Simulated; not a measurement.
# RuH6, r2SCAN: a self-consistent calculation at fixed positions

Program: an electronic-structure code (development build), plane waves with its own PAW datasets. The system is an isolated atom, molecule or cluster in a periodic box.

## Input

Lengths are in Å, energies in eV and positions fractional. Keys for the starting density, mixing and convergence are left out.

```yaml
crystal:
  lattice:
    - [11.243332, 0.0, 0.0]
    - [0.0, 11.376791, 0.0]
    - [0.0, 0.0, 11.400945]
  atoms:
    - { symbol: Ru, position: [0.498872887, 0.504854157, 0.503808855], spin: 2 }
    - { symbol: H, position: [0.556679618, 0.599988364, 0.41312882] }
    - { symbol: H, position: [0.582438927, 0.400011636, 0.444150098] }
    - { symbol: H, position: [0.4408921, 0.40422, 0.581310929] }
    - { symbol: H, position: [0.415213704, 0.598524747, 0.554143851] }
    - { symbol: H, position: [0.404759803, 0.47930354, 0.399164172] }
    - { symbol: H, position: [0.595240197, 0.533326837, 0.600835828] }
kpoints:
  mp_grid: { grid: [1, 1, 1], shift: [0.0, 0.0, 0.0] }
magnetization:
  spin_polarized: true
scf:
  occupations: { method: fermi_dirac }
hamiltonian:
  pseudopotentials: { kind: paw }
  xc: r2scan
basis:
  ecutwfc: 500
```

## Result

- Free energy: -5977.0411 eV per cell, -853.8630 eV per atom (its zero depends on the PAW datasets)
- Energy extrapolated to zero smearing: -5977.0261 eV per cell
- Valence electrons: 22
- k-points at the start of the run: 1
- Spin: collinear
- Total spin moment of the cell: about 4.0 μB

Electrons near each atom are the smooth valence density's integral over a sphere (radii in Å: Ru 1.40, H 0.66). The spheres may overlap, only waves up to 11 Å⁻¹ are summed, and the values aren't ionic charges. The spin moments are the program's own, from other spheres that don't overlap.

| Atom | Electrons | Spin moment, μB |
|---|---|---|
| Ru 1 | 15.63 | 0.82 |
| H 2 | 0.65 | 0.17 |
| H 3 | 0.61 | 0.25 |
| H 4 | 0.69 | 0.14 |
| H 5 | 0.72 | 0.14 |
| H 6 | 0.62 | 0.25 |
| H 7 | 0.68 | 0.18 |

Long-wave Fourier components of the smooth valence density, as its integral over the cell times exp(-iG·r), in electrons:

| h k l | d, Å | Re | Im |
|---|---|---|---|
| 0 0 1 | 11.401 | -20.4 | 0.28 |
| 0 1 0 | 11.377 | -20.4 | 0.53 |
| 1 0 0 | 11.243 | -20.4 | -0.16 |
| 0 1 1 | 8.053 | 18.9 | -0.77 |
| 0 1 -1 | 8.053 | 18.9 | -0.20 |
| 1 0 1 | 8.005 | 19.0 | -0.09 |
| 1 0 -1 | 8.005 | 18.9 | 0.41 |
| 1 1 0 | 7.997 | 18.9 | -0.34 |
| 1 -1 0 | 7.997 | 19.0 | 0.64 |
| 1 1 1 | 6.547 | -17.7 | 0.53 |
| 1 1 -1 | 6.547 | -17.8 | 0.06 |
| 1 -1 1 | 6.547 | -17.6 | -0.32 |
| 1 -1 -1 | 6.547 | -17.8 | -0.88 |
| 0 0 2 | 5.700 | 16.3 | -0.57 |

This state isn't known to be the ground state.
